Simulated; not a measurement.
# YbHgAu, a composed functional: a self-consistent calculation at fixed positions

Program: an electronic-structure code (development build), plane waves with its own PAW datasets. The cell is a known structure type with other elements put in, then strained and with its atoms displaced. It was generated, and needn't be a real material.

## Input

Lengths are in Å, energies in eV and positions fractional. Keys for the starting density, mixing and convergence are left out.

```yaml
crystal:
  lattice:
    - [0.002766, 3.361346, 3.37591]
    - [3.401301, 0.001858, 3.376819]
    - [3.348144, 3.309097, 0.055015]
  atoms:
    - { symbol: Yb, position: [0.229403, 0.263264, 0.25219] }
    - { symbol: Hg, position: [0.508722, 0.546594, 0.441627] }
    - { symbol: Au, position: [0.025234, 0.066699, 0.93275] }
kpoints:
  mp_grid: { grid: [5, 5, 5], shift: [0.5, 0.5, 0.5] }
magnetization:
  spin_polarized: false
scf:
  occupations: { method: fermi_dirac }
  lower_state_search: "off"
hamiltonian:
  pseudopotentials: { kind: paw }
  xc: { exchange: { pbe: 0.17, rpw86: 0.83 }, correlation: lda }
basis:
  ecutwfc: 420
```

## Result

- Free energy: -41219.0015 eV per cell, -13739.6672 eV per atom (its zero depends on the PAW datasets)
- Energy extrapolated to zero smearing: -41218.9579 eV per cell
- Valence electrons: 63
- k-points at the start of the run: 63
- Spin: not polarised

Electrons near each atom are the smooth valence density's integral over a sphere (radii in Å: Yb 1.40, Hg 1.40, Au 1.40). The spheres may overlap, only waves up to 11 Å⁻¹ are summed, and the values aren't ionic charges.

| Atom | Electrons |
|---|---|
| Yb 1 | 22.28 |
| Hg 2 | 18.72 |
| Au 3 | 17.95 |

Long-wave Fourier components of the smooth valence density, as its integral over the cell times exp(-iG·r), in electrons:

| h k l | d, Å | Re | Im |
|---|---|---|---|
| 1 1 1 | 3.893 | -1.53 | 16.2 |
| 0 1 0 | 3.890 | -2.92 | -20.1 |
| 1 0 0 | 3.889 | 1.49 | -19.9 |
| 0 0 1 | 3.809 | -1.27 | -18.1 |
| 0 1 1 | 3.373 | 9.08 | 2.77 |
| 1 1 0 | 3.348 | 6.04 | -12.5 |
| 1 0 1 | 3.334 | 7.93 | 5.51 |
| 1 2 1 | 2.396 | 31.5 | -8.43 |
| 1 -1 0 | 2.389 | 32.3 | 7.69 |
| 2 1 1 | 2.382 | 32.5 | -0.91 |
| 1 0 -1 | 2.356 | 30.2 | -6.97 |
| 1 1 2 | 2.353 | 31.6 | 6.32 |
| 0 1 -1 | 2.343 | 27.5 | -13.6 |
| 0 2 1 | 2.045 | 1.05 | 10.8 |

This state isn't known to be the ground state.
